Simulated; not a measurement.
# Cu, r2SCAN: a self-consistent calculation at fixed positions

Program: an electronic-structure code (development build), plane waves with its own PAW datasets. The cell is a known structure type with other elements put in, at an estimated volume. It was generated, and needn't be a real material.

## Input

Lengths are in Å, energies in eV and positions fractional. Keys for the starting density, mixing and convergence are left out.

```yaml
crystal:
  lattice:
    - [0.0, 1.86322, 1.86322]
    - [1.86322, 0.0, 1.86322]
    - [1.86322, 1.86322, 0.0]
  atoms:
    - { symbol: Cu, position: [0.0, 0.0, 0.0] }
kpoints:
  mp_grid: { grid: [8, 8, 8], shift: [0.0, 0.0, 0.0] }
magnetization:
  spin_polarized: false
scf:
  occupations: { method: fermi_dirac, width: 0.0539 }
  lower_state_search: "off"
hamiltonian:
  pseudopotentials: { kind: paw }
  xc: r2scan
basis:
  ecutwfc: 500
```

## Result

- Free energy: -6631.1348 eV per cell, -6631.1348 eV per atom (its zero depends on the PAW datasets)
- Energy extrapolated to zero smearing: -6631.1323 eV per cell
- Valence electrons: 19
- k-points at the start of the run: 29
- Spin: not polarised

Electrons near each atom are the smooth valence density's integral over a sphere (radii in Å: Cu 1.40). The spheres may overlap, only waves up to 11 Å⁻¹ are summed, and the values aren't ionic charges.

| Atom | Electrons |
|---|---|
| Cu 1 | 18.54 |

Long-wave Fourier components of the smooth valence density, as its integral over the cell times exp(-iG·r), in electrons:

| h k l | d, Å | Re | Im |
|---|---|---|---|
| 1 1 1 | 2.151 | 12.0 | 0.00 |
| 0 0 1 | 2.151 | 12.0 | 0.00 |
| 0 1 0 | 2.151 | 12.0 | 0.00 |
| 1 0 0 | 2.151 | 12.0 | 0.00 |
| 0 1 1 | 1.863 | 10.7 | 0.00 |
| 1 0 1 | 1.863 | 10.7 | 0.00 |
| 1 1 0 | 1.863 | 10.7 | 0.00 |
| 1 2 1 | 1.317 | 7.28 | 0.00 |
| 2 1 1 | 1.317 | 7.28 | 0.00 |
| 1 1 2 | 1.317 | 7.28 | 0.00 |
| 1 -1 0 | 1.317 | 7.28 | 0.00 |
| 0 1 -1 | 1.317 | 7.28 | 0.00 |
| 1 0 -1 | 1.317 | 7.28 | 0.00 |
| 0 2 1 | 1.124 | 5.57 | 0.00 |

This state isn't known to be the ground state.
